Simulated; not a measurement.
# O8Zn2Ag3Ge2, PBE: a self-consistent calculation at fixed positions

Program: an electronic-structure code (development build), plane waves with its own PAW datasets. The cell is a crystal's, with a point defect. It was generated, and needn't be a real material.

## Input

Lengths are in Å, energies in eV and positions fractional. Keys for the starting density, mixing and convergence are left out.

```yaml
crystal:
  lattice:
    - [7.136639, 0.000975, -0.000328]
    - [0.000767, 5.616346, -0.00079]
    - [0.023394, -0.000771, 5.50689]
  atoms:
    - { symbol: O, position: [0.277096, 0.786278, 0.323134] }
    - { symbol: O, position: [0.749322, 0.200715, 0.826535] }
    - { symbol: Zn, position: [0.980036, 0.177662, 0.003834] }
    - { symbol: Zn, position: [0.520841, 0.788816, 0.520414] }
    - { symbol: O, position: [0.767969, 0.604337, 0.443273] }
    - { symbol: O, position: [0.246692, 0.362017, 0.901829] }
    - { symbol: O, position: [0.542047, 0.106979, 0.413391] }
    - { symbol: O, position: [0.099722, 0.867832, 0.889303] }
    - { symbol: Ag, position: [0.734053, 0.764511, 0.994722] }
    - { symbol: Ge, position: [0.238802, 0.676843, 0.994781] }
    - { symbol: Ge, position: [0.741317, 0.319859, 0.4665] }
    - { symbol: O, position: [0.932231, 0.171327, 0.308333] }
    - { symbol: O, position: [0.414905, 0.844845, 0.820372] }
    - { symbol: Ag, position: [0.530154, 0.188958, 0.048678] }
    - { symbol: Ag, position: [0.987216, 0.831707, 0.478983] }
kpoints:
  mp_grid: { grid: [3, 3, 3], shift: [0.0, 0.5, 0.0] }
magnetization:
  spin_polarized: false
scf:
  occupations: { method: fermi_dirac }
  lower_state_search: "off"
hamiltonian:
  pseudopotentials: { kind: paw }
  xc: pbe
basis:
  ecutwfc: 420
```

## Result

- Free energy: -42528.7024 eV per cell, -2835.2468 eV per atom (its zero depends on the PAW datasets)
- Energy extrapolated to zero smearing: -42528.5726 eV per cell
- Valence electrons: 157
- k-points at the start of the run: 14
- Spin: not polarised

Electrons near each atom are the smooth valence density's integral over a sphere (radii in Å: O 0.95, Zn 1.40, Ag 1.40, Ge 1.40). The spheres may overlap, only waves up to 11 Å⁻¹ are summed, and the values aren't ionic charges.

| Atom | Electrons |
|---|---|
| O 1 | 5.58 |
| O 2 | 5.64 |
| Zn 3 | 12.17 |
| Zn 4 | 11.91 |
| O 5 | 5.86 |
| O 6 | 5.55 |
| O 7 | 5.66 |
| O 8 | 5.86 |
| Ag 9 | 17.83 |
| Ge 10 | 14.89 |
| Ge 11 | 14.52 |
| O 12 | 5.79 |
| O 13 | 5.67 |
| Ag 14 | 18.20 |
| Ag 15 | 18.09 |

Long-wave Fourier components of the smooth valence density, as its integral over the cell times exp(-iG·r), in electrons:

| h k l | d, Å | Re | Im |
|---|---|---|---|
| 1 0 0 | 7.137 | -2.13 | 22.3 |
| 0 1 0 | 5.616 | 21.5 | 15.8 |
| 0 0 1 | 5.507 | 15.6 | -5.88 |
| 1 1 0 | 4.414 | 18.0 | 9.17 |
| 1 -1 0 | 4.413 | -15.1 | -4.27 |
| 1 0 1 | 4.369 | -0.70 | -16.6 |
| 1 0 -1 | 4.351 | -12.3 | -13.7 |
| 0 1 -1 | 3.933 | 8.57 | -9.63 |
| 0 1 1 | 3.932 | -4.77 | -12.2 |
| 2 0 0 | 3.568 | 2.16 | -5.05 |
| 1 -1 1 | 3.448 | -2.33 | 18.5 |
| 1 1 1 | 3.448 | -6.74 | 10.6 |
| 1 1 -1 | 3.440 | -12.1 | 16.6 |
| 1 -1 -1 | 3.439 | 12.1 | 12.5 |

This state isn't known to be the ground state.
